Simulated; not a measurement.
# AuCd, a composed functional: a self-consistent calculation at fixed positions

Program: an electronic-structure code (development build), plane waves with its own PAW datasets. The cell is a known structure type with other elements put in, at an estimated volume. It was generated, and needn't be a real material.

## Input

Lengths are in Å, energies in eV and positions fractional. Keys for the starting density, mixing and convergence are left out.

```yaml
crystal:
  lattice:
    - [3.30065, 0.0, 0.0]
    - [0.0, 3.30065, 0.0]
    - [0.0, 0.0, 3.30065]
  atoms:
    - { symbol: Au, position: [0.0, 0.0, 0.0] }
    - { symbol: Cd, position: [0.5, 0.5, 0.5] }
kpoints:
  mp_grid: { grid: [4, 4, 4], shift: [0, 0, 0] }
magnetization:
  spin_polarized: false
scf:
  occupations: { method: fermi_dirac }
hamiltonian:
  pseudopotentials: { kind: paw }
  xc:
    exchange: pbe
    correlation: pbe
    exx: { coeff: 0.199, omega: 0.294 }
basis:
  ecutwfc: 420
```

## Result

The hybrid ran on the mesh above. Its free energy and density were then corrected to a 5×5×5 mesh, by adding the change that a PBE run showed between the two meshes.

- Free energy: -21409.3239 eV per cell, -10704.6619 eV per atom (its zero depends on the PAW datasets)
- Valence electrons: 39
- k-points at the start of the run: 10
- Spin: not polarised

Electrons near each atom are the smooth valence density's integral over a sphere (radii in Å: Au 1.40, Cd 1.40). The spheres may overlap, only waves up to 11 Å⁻¹ are summed, and the values aren't ionic charges.

| Atom | Electrons |
|---|---|
| Au 1 | 17.89 |
| Cd 2 | 18.84 |

Long-wave Fourier components of the smooth valence density, as its integral over the cell times exp(-iG·r), in electrons:

| h k l | d, Å | Re | Im |
|---|---|---|---|
| 0 0 1 | 3.301 | -1.60 | 0.00 |
| 0 1 0 | 3.301 | -1.60 | 0.00 |
| 1 0 0 | 3.301 | -1.60 | 0.00 |
| 0 1 1 | 2.334 | 19.8 | 0.00 |
| 0 1 -1 | 2.334 | 19.8 | 0.00 |
| 1 0 1 | 2.334 | 19.8 | 0.00 |
| 1 0 -1 | 2.334 | 19.8 | 0.00 |
| 1 1 0 | 2.334 | 19.8 | 0.00 |
| 1 -1 0 | 2.334 | 19.8 | 0.00 |
| 1 1 1 | 1.906 | -2.23 | 0.00 |
| 1 1 -1 | 1.906 | -2.23 | 0.00 |
| 1 -1 1 | 1.906 | -2.23 | 0.00 |
| 1 -1 -1 | 1.906 | -2.23 | 0.00 |
| 0 0 2 | 1.650 | 11.9 | 0.00 |

This state isn't known to be the ground state.
